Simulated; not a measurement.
# O6Ba2MoSc, PBE: a self-consistent calculation at fixed positions

Program: an electronic-structure code (development build), plane waves with its own PAW datasets. The cell is a known structure type with other elements put in, then strained and with its atoms displaced. It was generated, and needn't be a real material.

## Input

Lengths are in Å, energies in eV and positions fractional. Keys for the starting density, mixing and convergence are left out.

```yaml
crystal:
  lattice:
    - [-0.157539, 4.388899, 4.347715]
    - [3.968978, 0.027895, 4.162281]
    - [3.950542, 4.185029, 0.046331]
  atoms:
    - { symbol: O, position: [0.74277, 0.247365, 0.273601] }
    - { symbol: O, position: [0.262665, 0.746739, 0.259366] }
    - { symbol: O, position: [0.269264, 0.740059, 0.734418] }
    - { symbol: O, position: [0.741283, 0.276455, 0.732758] }
    - { symbol: O, position: [0.270155, 0.280002, 0.722767] }
    - { symbol: O, position: [0.720163, 0.746348, 0.275219] }
    - { symbol: Ba, position: [0.254377, 0.260976, 0.244278] }
    - { symbol: Ba, position: [0.74094, 0.756355, 0.7484] }
    - { symbol: Mo, position: [0.494429, 0.503155, 0.497436] }
    - { symbol: Sc, position: [0.990591, 0.999804, 0.00407] }
kpoints:
  mp_grid: { grid: [4, 4, 4], shift: [0.5, 0.5, 0.5] }
magnetization:
  spin_polarized: false
scf:
  occupations: { method: fermi_dirac }
  lower_state_search: "off"
hamiltonian:
  pseudopotentials: { kind: paw }
  xc: pbe
basis:
  ecutwfc: 420
```

## Result

- Free energy: -22408.3415 eV per cell, -2240.8342 eV per atom (its zero depends on the PAW datasets)
- Energy extrapolated to zero smearing: -22408.2839 eV per cell
- Valence electrons: 81
- k-points at the start of the run: 32
- Spin: not polarised

Electrons near each atom are the smooth valence density's integral over a sphere (radii in Å: O 0.95, Ba 1.40, Mo 1.40, Sc 1.40). The spheres may overlap, only waves up to 11 Å⁻¹ are summed, and the values aren't ionic charges.

| Atom | Electrons |
|---|---|
| O 1 | 5.72 |
| O 2 | 5.66 |
| O 3 | 5.72 |
| O 4 | 5.65 |
| O 5 | 5.70 |
| O 6 | 5.68 |
| Ba 7 | 7.37 |
| Ba 8 | 7.38 |
| Mo 9 | 13.47 |
| Sc 10 | 9.73 |

Long-wave Fourier components of the smooth valence density, as its integral over the cell times exp(-iG·r), in electrons:

| h k l | d, Å | Re | Im |
|---|---|---|---|
| 1 0 0 | 5.032 | -6.18 | 0.15 |
| 1 1 1 | 4.781 | -3.96 | 0.09 |
| 0 1 0 | 4.750 | -4.70 | 0.40 |
| 0 0 1 | 4.723 | -5.99 | -0.39 |
| 1 0 1 | 4.266 | 17.3 | -0.06 |
| 1 1 0 | 4.226 | 17.6 | 0.72 |
| 0 1 1 | 4.034 | 17.2 | -1.34 |
| 2 1 1 | 3.085 | 12.4 | 1.36 |
| 1 -1 0 | 2.993 | 11.6 | 2.44 |
| 1 0 -1 | 2.966 | 12.0 | 0.20 |
| 0 1 -1 | 2.925 | 11.5 | 1.61 |
| 1 1 2 | 2.873 | 10.9 | 0.82 |
| 1 2 1 | 2.872 | 10.9 | -0.34 |
| 2 0 1 | 2.635 | -0.37 | -0.08 |

This state isn't known to be the ground state.
